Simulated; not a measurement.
# Mo12, PBE: a self-consistent calculation at fixed positions

Program: an electronic-structure code (development build), plane waves with its own PAW datasets. The cell is a known structure type with other elements put in, then strained and with its atoms displaced. It was generated, and needn't be a real material.

## Input

Lengths are in Å, energies in eV and positions fractional. Keys for the starting density, mixing and convergence are left out.

```yaml
crystal:
  lattice:
    - [5.16149, 0.046515, 0.155661]
    - [-2.540462, 4.416878, -0.023854]
    - [0.280772, 0.112421, 8.80289]
  atoms:
    - { symbol: Mo, position: [0.319849, 0.321982, 0.25229] }
    - { symbol: Mo, position: [0.006334, 0.341012, 0.751759] }
    - { symbol: Mo, position: [0.652921, 0.986741, 0.250264] }
    - { symbol: Mo, position: [0.674927, 0.673738, 0.75386] }
    - { symbol: Mo, position: [0.005446, 0.671617, 0.248307] }
    - { symbol: Mo, position: [0.326863, 0.988644, 0.745468] }
    - { symbol: Mo, position: [0.002963, 0.998643, 0.992407] }
    - { symbol: Mo, position: [0.985564, 0.986885, 0.509947] }
    - { symbol: Mo, position: [0.33171, 0.672109, 0.496934] }
    - { symbol: Mo, position: [0.659092, 0.326787, 0.003335] }
    - { symbol: Mo, position: [0.320836, 0.665951, 0.005968] }
    - { symbol: Mo, position: [0.658198, 0.325108, 0.498059] }
kpoints:
  mp_grid: { grid: [4, 4, 2], shift: [0.0, 0.0, 0.0] }
magnetization:
  spin_polarized: false
scf:
  occupations: { method: fermi_dirac }
  lower_state_search: "off"
hamiltonian:
  pseudopotentials: { kind: paw }
  xc: pbe
basis:
  ecutwfc: 420
```

## Result

- Free energy: -59467.0921 eV per cell, -4955.5910 eV per atom (its zero depends on the PAW datasets)
- Energy extrapolated to zero smearing: -59466.8291 eV per cell
- Valence electrons: 168
- k-points at the start of the run: 20
- Spin: not polarised

Electrons near each atom are the smooth valence density's integral over a sphere (radii in Å: Mo 1.40). The spheres may overlap, only waves up to 11 Å⁻¹ are summed, and the values aren't ionic charges.

| Atom | Electrons |
|---|---|
| Mo 1 | 12.71 |
| Mo 2 | 12.72 |
| Mo 3 | 12.73 |
| Mo 4 | 12.74 |
| Mo 5 | 12.74 |
| Mo 6 | 12.76 |
| Mo 7 | 12.73 |
| Mo 8 | 12.74 |
| Mo 9 | 12.75 |
| Mo 10 | 12.69 |
| Mo 11 | 12.75 |
| Mo 12 | 12.69 |

Long-wave Fourier components of the smooth valence density, as its integral over the cell times exp(-iG·r), in electrons:

| h k l | d, Å | Re | Im |
|---|---|---|---|
| 0 0 1 | 8.789 | 0.02 | 0.25 |
| 1 0 0 | 4.490 | 0.75 | -1.88 |
| 0 1 0 | 4.439 | 1.97 | 2.58 |
| 1 -1 0 | 4.424 | -1.41 | -0.73 |
| 0 0 2 | 4.394 | -0.17 | -0.62 |
| 1 0 1 | 4.110 | -0.12 | 1.57 |
| 1 -1 1 | 4.019 | 0.23 | 0.99 |
| 0 1 1 | 4.001 | -1.23 | 0.07 |
| 0 1 -1 | 3.924 | -0.45 | -1.15 |
| 1 0 -1 | 3.896 | 2.10 | -3.07 |
| 1 -1 -1 | 3.889 | -0.33 | -1.59 |
| 1 0 2 | 3.249 | -1.53 | 0.99 |
| 1 -1 2 | 3.184 | -1.11 | 0.01 |
| 0 1 2 | 3.161 | 0.51 | -1.75 |

This state isn't known to be the ground state.
